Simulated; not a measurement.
# F3Dy, PBE: a self-consistent calculation at fixed positions

Program: an electronic-structure code (development build), plane waves with its own PAW datasets. The cell is a known structure type with other elements put in, then strained and with its atoms displaced. It was generated, and needn't be a real material.

## Input

Lengths are in Å, energies in eV and positions fractional. Keys for the starting density, mixing and convergence are left out.

```yaml
crystal:
  lattice:
    - [-0.027123, 3.755261, -0.039269]
    - [3.845056, -0.027123, 0.00962]
    - [1.900574, 1.898327, -3.205461]
  atoms:
    - { symbol: F, position: [0.289187, 0.768123, 0.524762] }
    - { symbol: F, position: [0.765721, 0.201665, 0.524504] }
    - { symbol: Dy, position: [0.954625, 0.987897, 0.026244] }
    - { symbol: F, position: [0.503518, 0.51079, 0.986401] }
kpoints:
  mp_grid: { grid: [6, 5, 6], shift: [0.0, 0.5, 0.5] }
magnetization:
  spin_polarized: false
scf:
  occupations: { method: fermi_dirac }
  lower_state_search: "off"
hamiltonian:
  pseudopotentials: { kind: paw }
  xc: pbe
basis:
  ecutwfc: 420
```

## Result

- Free energy: -13032.0151 eV per cell, -3258.0038 eV per atom (its zero depends on the PAW datasets)
- Energy extrapolated to zero smearing: -13031.6286 eV per cell
- Valence electrons: 41
- k-points at the start of the run: 90
- Spin: not polarised

Electrons near each atom are the smooth valence density's integral over a sphere (radii in Å: F 0.96, Dy 1.40). The spheres may overlap, only waves up to 11 Å⁻¹ are summed, and the values aren't ionic charges.

| Atom | Electrons |
|---|---|
| F 1 | 6.73 |
| F 2 | 6.72 |
| Dy 3 | 17.61 |
| F 4 | 6.69 |

Long-wave Fourier components of the smooth valence density, as its integral over the cell times exp(-iG·r), in electrons:

| h k l | d, Å | Re | Im |
|---|---|---|---|
| 0 1 0 | 3.300 | 9.92 | 1.62 |
| 0 1 1 | 3.286 | 5.09 | -1.13 |
| 1 0 1 | 3.266 | 8.21 | 0.97 |
| 1 0 0 | 3.206 | 6.03 | 3.97 |
| 0 0 1 | 3.190 | 7.33 | 0.07 |
| 1 -1 0 | 2.705 | 6.69 | 5.37 |
| 1 1 1 | 2.667 | 6.86 | 4.50 |
| 1 -1 1 | 2.083 | 20.8 | -2.46 |
| 1 1 2 | 2.058 | 20.4 | -2.39 |
| 1 -1 -1 | 2.045 | 20.4 | 2.14 |
| 1 1 0 | 2.035 | 20.1 | 2.13 |
| 0 2 1 | 1.922 | 19.0 | -0.05 |
| 2 0 1 | 1.877 | 17.4 | -0.26 |
| 1 0 2 | 1.867 | 3.78 | -0.65 |

This state isn't known to be the ground state.
